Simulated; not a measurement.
# Ti2Na4O4, a composed functional: a self-consistent calculation at fixed positions

Program: an electronic-structure code (development build), plane waves with its own PAW datasets. The cell is a known structure type with other elements put in, at an estimated volume. It was generated, and needn't be a real material.

## Input

Lengths are in Å, energies in eV and positions fractional. Keys for the starting density, mixing and convergence are left out.

```yaml
crystal:
  lattice:
    - [2.85278157, 0.0, 0.0]
    - [1.42639128, -5.12893791, 0.0]
    - [0.0, 0.0, -8.37625346]
  atoms:
    - { symbol: Ti, position: [0.1219, 0.7562, 0.0] }
    - { symbol: Ti, position: [0.8781, 0.2438, 0.5] }
    - { symbol: Na, position: [0.3944, 0.2112, 0.1526] }
    - { symbol: Na, position: [0.6056, 0.7888, 0.6526] }
    - { symbol: Na, position: [0.1479, 0.7042, 0.3306] }
    - { symbol: Na, position: [0.8521, 0.2958, 0.8306] }
    - { symbol: O, position: [0.4799, 0.0402, 0.4099] }
    - { symbol: O, position: [0.5201, 0.9598, 0.9099] }
    - { symbol: O, position: [0.2795, 0.441, 0.5922] }
    - { symbol: O, position: [0.7205, 0.559, 0.0922] }
kpoints:
  mp_grid: { grid: [7, 4, 2], shift: [0.5, 0.5, 0.5] }
magnetization:
  spin_polarized: false
scf:
  occupations: { method: methfessel_paxton, width: 0.1953 }
  lower_state_search: "off"
hamiltonian:
  pseudopotentials: { kind: paw }
  xc: { exchange: { slater: 0.75, rpbe: 0.25 }, correlation: vwn5 }
basis:
  ecutwfc: 420
```

## Result

- Free energy: -13090.9163 eV per cell, -1309.0916 eV per atom (its zero depends on the PAW datasets)
- Energy extrapolated to zero smearing: -13090.9175 eV per cell
- Valence electrons: 84
- k-points at the start of the run: 14
- Spin: not polarised

Electrons near each atom are the smooth valence density's integral over a sphere (radii in Å: Ti 1.40, Na 1.40, O 0.95). The spheres may overlap, only waves up to 11 Å⁻¹ are summed, and the values aren't ionic charges.

| Atom | Electrons |
|---|---|
| Ti 1 | 12.03 |
| Ti 2 | 12.03 |
| Na 3 | 8.56 |
| Na 4 | 8.56 |
| Na 5 | 8.52 |
| Na 6 | 8.52 |
| O 7 | 5.75 |
| O 8 | 5.75 |
| O 9 | 5.75 |
| O 10 | 5.75 |

Long-wave Fourier components of the smooth valence density, as its integral over the cell times exp(-iG·r), in electrons:

| h k l | d, Å | Re | Im |
|---|---|---|---|
| 0 1 0 | 5.129 | 0.54 | 0.00 |
| 0 1 1 | 4.374 | 1.34 | 8.35 |
| 0 1 -1 | 4.374 | -1.34 | 8.35 |
| 0 0 2 | 4.188 | 13.5 | -1.49 |
| 0 1 2 | 3.244 | 1.89 | 9.71 |
| 0 1 -2 | 3.244 | 1.89 | -9.71 |
| 1 0 0 | 2.748 | -2.55 | 0.00 |
| 1 1 0 | 2.748 | -2.55 | 0.00 |
| 1 0 1 | 2.611 | -11.2 | -1.06 |
| 1 0 -1 | 2.611 | 11.2 | -1.06 |
| 1 1 1 | 2.611 | 11.2 | 1.06 |
| 1 1 -1 | 2.611 | -11.2 | 1.06 |
| 0 2 0 | 2.564 | -20.9 | 0.00 |
| 0 1 3 | 2.452 | -2.85 | 34.4 |

This state isn't known to be the ground state.
